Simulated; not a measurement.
# Ga2Se4Cd, PBE0: a self-consistent calculation at fixed positions

Program: an electronic-structure code (development build), plane waves with its own PAW datasets. The cell is strained, with displaced atoms. It was generated, and needn't be a real material.

## Input

Lengths are in Å, energies in eV and positions fractional. Keys for the starting density, mixing and convergence are left out.

```yaml
crystal:
  lattice:
    - [0.095344, 5.283075, -0.274273]
    - [5.425445, 0.095344, -0.0078]
    - [2.767939, 2.954517, -5.139156]
  atoms:
    - { symbol: Ga, position: [0.754367, 0.256723, 0.49247] }
    - { symbol: Se, position: [0.372971, 0.431465, 0.718757] }
    - { symbol: Se, position: [0.569088, 0.078798, 0.293688] }
    - { symbol: Se, position: [0.926725, 0.859844, 0.701788] }
    - { symbol: Se, position: [0.142738, 0.619223, 0.303229] }
    - { symbol: Ga, position: [0.521849, 0.502772, 0.990894] }
    - { symbol: Cd, position: [0.990894, 0.0037, 0.990815] }
kpoints:
  mp_grid: { grid: [3, 2, 2], shift: [0, 0, 0] }
magnetization:
  spin_polarized: false
scf:
  occupations: { method: fermi_dirac }
hamiltonian:
  pseudopotentials: { kind: paw }
  xc: pbe0
basis:
  ecutwfc: 420
```

## Result

The hybrid ran on the mesh above. Its free energy and density were then corrected to a 4×4×4 mesh, by adding the change that a PBE run showed between the two meshes.

- Free energy: -37708.8947 eV per cell, -5386.9850 eV per atom (its zero depends on the PAW datasets)
- Valence electrons: 110
- k-points at the start of the run: 8
- Spin: not polarised

Electrons near each atom are the smooth valence density's integral over a sphere (radii in Å: Ga 1.40, Se 1.40, Cd 1.40). The spheres may overlap, only waves up to 11 Å⁻¹ are summed, and the values aren't ionic charges.

| Atom | Electrons |
|---|---|
| Ga 1 | 12.35 |
| Se 2 | 15.32 |
| Se 3 | 15.33 |
| Se 4 | 15.32 |
| Se 5 | 15.26 |
| Ga 6 | 12.40 |
| Cd 7 | 19.13 |

Long-wave Fourier components of the smooth valence density, as its integral over the cell times exp(-iG·r), in electrons:

| h k l | d, Å | Re | Im |
|---|---|---|---|
| 0 0 1 | 4.978 | 1.99 | 1.45 |
| 1 0 1 | 4.865 | 4.03 | 0.05 |
| 0 1 1 | 4.762 | 3.75 | 1.82 |
| 0 1 0 | 4.762 | 3.67 | -3.53 |
| 1 0 0 | 4.461 | 4.92 | 4.71 |
| 1 1 1 | 3.844 | 13.6 | 1.04 |
| 1 -1 0 | 3.710 | 13.3 | 0.37 |
| 1 1 2 | 3.162 | 30.5 | -39.5 |
| 1 -1 1 | 3.086 | 34.8 | 43.1 |
| 1 0 2 | 2.949 | 8.25 | 13.8 |
| 1 1 0 | 2.936 | 31.4 | 38.5 |
| 1 -1 -1 | 2.875 | 30.9 | -40.4 |
| 0 1 2 | 2.831 | 7.18 | -12.4 |
| 0 1 -1 | 2.830 | 6.36 | 10.3 |

This state isn't known to be the ground state.
